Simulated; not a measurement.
# Te2Sn2U2, PBE: a self-consistent calculation at fixed positions

Program: an electronic-structure code (development build), plane waves with its own PAW datasets. The cell matches entry 1537527 of the Crystallography Open Database, at 1.043 times its volume per atom.

## Input

Lengths are in Å, energies in eV and positions fractional. Keys for the starting density, mixing and convergence are left out.

```yaml
crystal:
  lattice:
    - [4.320142, 0.0, 0.0]
    - [0.0, 4.320142, 0.0]
    - [0.0, 0.0, 9.261084]
  atoms:
    - { symbol: Te, position: [0.0, 0.5, 0.6287] }
    - { symbol: Te, position: [0.5, 0.0, 0.3713] }
    - { symbol: Sn, position: [0.0, 0.0, 0.0] }
    - { symbol: Sn, position: [0.5, 0.5, 0.0] }
    - { symbol: U, position: [0.0, 0.5, 0.2734] }
    - { symbol: U, position: [0.5, 0.0, 0.7266] }
kpoints:
  mp_grid: { grid: [4, 4, 2], shift: [0.5, 0.5, 0.0] }
magnetization:
  spin_polarized: false
scf:
  occupations: { method: gaussian, width: 0.0168 }
  lower_state_search: "off"
hamiltonian:
  pseudopotentials: { kind: paw }
  xc: pbe
basis:
  ecutwfc: 420
```

## Result

- Free energy: -54190.8785 eV per cell, -9031.8131 eV per atom (its zero depends on the PAW datasets)
- Energy extrapolated to zero smearing: -54190.8754 eV per cell
- Valence electrons: 88
- k-points at the start of the run: 6
- Spin: not polarised

Electrons near each atom are the smooth valence density's integral over a sphere (radii in Å: Te 1.40, Sn 1.40, U 1.40). The spheres may overlap, only waves up to 11 Å⁻¹ are summed, and the values aren't ionic charges.

| Atom | Electrons |
|---|---|
| Te 1 | 14.19 |
| Te 2 | 14.19 |
| Sn 3 | 12.30 |
| Sn 4 | 12.30 |
| U 5 | 10.79 |
| U 6 | 10.79 |

Long-wave Fourier components of the smooth valence density, as the integral over the cell of the density times exp(-iG·r), in electrons:

| h k l | d, Å | Re | Im |
|---|---|---|---|
| 0 0 1 | 9.261 | 1.85 | 0.00 |
| 0 0 2 | 4.630 | 3.04 | 0.00 |
| 0 1 1 | 3.915 | 0.00 | -1.21 |
| 0 1 -1 | 3.915 | 0.00 | 1.21 |
| 1 0 1 | 3.915 | 0.00 | 1.21 |
| 1 0 -1 | 3.915 | 0.00 | -1.21 |
| 0 1 2 | 3.159 | 0.00 | 16.3 |
| 0 1 -2 | 3.159 | 0.00 | -16.3 |
| 1 0 2 | 3.159 | 0.00 | -16.3 |
| 1 0 -2 | 3.159 | 0.00 | 16.3 |
| 0 0 3 | 3.087 | 35.9 | 0.00 |
| 1 1 0 | 3.055 | -13.5 | 0.00 |
| 1 -1 0 | 3.055 | -13.5 | 0.00 |
| 1 1 1 | 2.901 | 29.9 | 0.00 |

This state isn't known to be the ground state.
